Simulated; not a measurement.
# TiB2, LDA: a self-consistent calculation at fixed positions

Program: an electronic-structure code (development build), plane waves with its own PAW datasets. The cell is strained, with displaced atoms. It was generated, and needn't be a real material.

## Input

Lengths are in Å, energies in eV and positions fractional. Keys for the starting density, mixing and convergence are left out.

```yaml
crystal:
  lattice:
    - [1.53984, 2.58847, 0.035821]
    - [-1.489628, 2.55948, -0.040536]
    - [0.081564, -0.002908, 3.172103]
  atoms:
    - { symbol: Ti, position: [0.992717, 0.01949, 0.01046] }
    - { symbol: B, position: [0.328588, 0.337302, 0.506536] }
    - { symbol: B, position: [0.698149, 0.64692, 0.485229] }
kpoints:
  mp_grid: { grid: [7, 7, 6], shift: [0.5, 0.0, 0.0] }
magnetization:
  spin_polarized: false
scf:
  occupations: { method: cold, width: 0.0909 }
  lower_state_search: "off"
hamiltonian:
  pseudopotentials: { kind: paw }
  xc: lda
basis:
  ecutwfc: 420
```

## Result

- Free energy: -2753.0654 eV per cell, -917.6885 eV per atom (its zero depends on the PAW datasets)
- Energy extrapolated to zero smearing: -2753.0649 eV per cell
- Valence electrons: 18
- k-points at the start of the run: 148
- Spin: not polarised

Electrons near each atom are the smooth valence density's integral over a sphere (radii in Å: Ti 1.40, B 1.15). The spheres may overlap, only waves up to 11 Å⁻¹ are summed, and the values aren't ionic charges.

| Atom | Electrons |
|---|---|
| Ti 1 | 11.63 |
| B 2 | 3.51 |
| B 3 | 3.53 |

Long-wave Fourier components of the smooth valence density, as its integral over the cell times exp(-iG·r), in electrons:

| h k l | d, Å | Re | Im |
|---|---|---|---|
| 0 0 1 | 3.169 | 4.60 | -0.60 |
| 1 0 0 | 2.631 | 5.62 | 0.39 |
| 0 1 0 | 2.587 | 5.08 | -0.86 |
| 1 1 0 | 2.574 | 5.16 | -0.45 |
| 1 0 1 | 2.068 | 5.60 | -0.14 |
| 0 1 -1 | 2.050 | 5.59 | -0.26 |
| 1 1 -1 | 2.000 | 5.45 | -0.09 |
| 1 1 1 | 1.995 | 5.24 | -0.68 |
| 1 0 -1 | 1.983 | 5.01 | 0.48 |
| 0 1 1 | 1.961 | 5.20 | -0.80 |
| 0 0 2 | 1.585 | 3.60 | -0.40 |
| 1 -1 0 | 1.513 | 3.08 | 0.48 |
| 2 1 0 | 1.505 | 3.07 | -0.11 |
| 1 2 0 | 1.480 | 2.90 | -0.55 |

This state isn't known to be the ground state.
